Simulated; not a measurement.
# Si6Nb3, PBE: a self-consistent calculation at fixed positions

Program: an electronic-structure code (development build), plane waves with its own PAW datasets. The cell matches entry 1539276 of the Crystallography Open Database, at 1.018 times its volume per atom.

## Input

Lengths are in Å, energies in eV and positions fractional. Keys for the starting density, mixing and convergence are left out.

```yaml
crystal:
  lattice:
    - [4.823086, 0.0, 0.0]
    - [-2.411543, 4.176919, 0.0]
    - [0.0, 0.0, 6.628977]
  atoms:
    - { symbol: Si, position: [0.167, 0.334, 0.0] }
    - { symbol: Si, position: [0.833, 0.167, 0.66667] }
    - { symbol: Si, position: [0.666, 0.833, 0.33333] }
    - { symbol: Si, position: [0.833, 0.666, 0.0] }
    - { symbol: Si, position: [0.167, 0.833, 0.66667] }
    - { symbol: Si, position: [0.334, 0.167, 0.33333] }
    - { symbol: Nb, position: [0.5, 0.0, 0.0] }
    - { symbol: Nb, position: [0.5, 0.5, 0.66667] }
    - { symbol: Nb, position: [0.0, 0.5, 0.33333] }
kpoints:
  mp_grid: { grid: [4, 4, 3], shift: [0.0, 0.0, 0.5] }
magnetization:
  spin_polarized: false
scf:
  occupations: { method: fermi_dirac }
  lower_state_search: "off"
hamiltonian:
  pseudopotentials: { kind: paw }
  xc: pbe
basis:
  ecutwfc: 420
```

## Result

- Free energy: -17476.7083 eV per cell, -1941.8565 eV per atom (its zero depends on the PAW datasets)
- Energy extrapolated to zero smearing: -17476.6594 eV per cell
- Valence electrons: 63
- k-points at the start of the run: 8
- Spin: not polarised

Electrons near each atom are the smooth valence density's integral over a sphere (radii in Å: Si 1.40, Nb 1.40). The spheres may overlap, only waves up to 11 Å⁻¹ are summed, and the values aren't ionic charges.

| Atom | Electrons |
|---|---|
| Si 1 | 3.59 |
| Si 2 | 3.59 |
| Si 3 | 3.59 |
| Si 4 | 3.59 |
| Si 5 | 3.59 |
| Si 6 | 3.59 |
| Nb 7 | 11.59 |
| Nb 8 | 11.59 |
| Nb 9 | 11.59 |

Long-wave Fourier components of the smooth valence density, as its integral over the cell times exp(-iG·r), in electrons:

| h k l | d, Å | Re | Im |
|---|---|---|---|
| 0 1 0 | 4.177 | -7.03 | 0.00 |
| 1 0 0 | 4.177 | -7.03 | 0.00 |
| 1 -1 0 | 4.177 | -7.03 | 0.00 |
| 0 1 1 | 3.534 | 12.9 | 0.00 |
| 0 1 -1 | 3.534 | 12.9 | 0.00 |
| 1 0 1 | 3.534 | -6.45 | -11.2 |
| 1 0 -1 | 3.534 | -6.45 | 11.2 |
| 1 -1 1 | 3.534 | -6.45 | 11.2 |
| 1 -1 -1 | 3.534 | -6.45 | -11.2 |
| 0 1 2 | 2.596 | 10.1 | 0.00 |
| 0 1 -2 | 2.596 | 10.1 | 0.00 |
| 1 0 2 | 2.596 | -5.03 | 8.71 |
| 1 0 -2 | 2.596 | -5.03 | -8.71 |
| 1 -1 2 | 2.596 | -5.03 | -8.71 |

This state isn't known to be the ground state.
